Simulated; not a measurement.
# La3NOs, B3LYP: a self-consistent calculation at fixed positions

Program: an electronic-structure code (development build), plane waves with its own PAW datasets. The cell is a known structure type with other elements put in, at an estimated volume. It was generated, and needn't be a real material.

## Input

Lengths are in Å, energies in eV and positions fractional. Keys for the starting density, mixing and convergence are left out.

```yaml
crystal:
  lattice:
    - [4.984083, 0.0, 0.0]
    - [0.0, 4.984083, 0.0]
    - [0.0, 0.0, 4.984083]
  atoms:
    - { symbol: La, position: [0.5, 0.5, 0.0], spin: 0.0 }
    - { symbol: La, position: [0.0, 0.5, 0.5], spin: 0.0 }
    - { symbol: La, position: [0.5, 0.0, 0.5], spin: 0.0 }
    - { symbol: "N", position: [0.5, 0.5, 0.5], spin: 0.0 }
    - { symbol: Os, position: [0.0, 0.0, 0.0], spin: 2.0 }
kpoints:
  mp_grid: { grid: [4, 4, 4], shift: [0, 0, 0] }
magnetization:
  spin_polarized: true
scf:
  occupations: { method: cold, width: 0.1822 }
hamiltonian:
  pseudopotentials: { kind: paw }
  xc: b3lyp
basis:
  ecutwfc: 420
```

## Result

- Free energy: -30580.8315 eV per cell, -6116.1663 eV per atom (its zero depends on the PAW datasets)
- Energy extrapolated to zero smearing: -30580.8333 eV per cell
- Valence electrons: 54
- k-points at the start of the run: 10
- Spin: collinear
- Total spin moment of the cell: about -0.8 μB

Electrons near each atom are the smooth valence density's integral over a sphere (radii in Å: La 1.40, N 1.02, Os 1.40). The spheres may overlap, only waves up to 11 Å⁻¹ are summed, and the values aren't ionic charges. The spin moments are the program's own, from other spheres that don't overlap.

| Atom | Electrons | Spin moment, μB |
|---|---|---|
| La 1 | 8.27 | -0.04 |
| La 2 | 8.27 | -0.04 |
| La 3 | 8.27 | -0.04 |
| N 4 | 4.98 | 0.01 |
| Os 5 | 14.54 | -0.17 |

Long-wave Fourier components of the smooth valence density, as its integral over the cell times exp(-iG·r), in electrons:

| h k l | d, Å | Re | Im |
|---|---|---|---|
| 0 0 1 | 4.984 | 1.30 | 0.00 |
| 0 1 0 | 4.984 | 1.30 | 0.00 |
| 1 0 0 | 4.984 | 1.30 | 0.00 |
| 0 1 1 | 3.524 | 9.48 | 0.00 |
| 0 1 -1 | 3.524 | 9.48 | 0.00 |
| 1 0 1 | 3.524 | 9.48 | 0.00 |
| 1 0 -1 | 3.524 | 9.48 | 0.00 |
| 1 1 0 | 3.524 | 9.48 | 0.00 |
| 1 -1 0 | 3.524 | 9.48 | 0.00 |
| 1 1 1 | 2.878 | 16.3 | 0.00 |
| 1 1 -1 | 2.878 | 16.3 | 0.00 |
| 1 -1 1 | 2.878 | 16.3 | 0.00 |
| 1 -1 -1 | 2.878 | 16.3 | 0.00 |
| 0 0 2 | 2.492 | 18.5 | 0.00 |

This state isn't known to be the ground state.
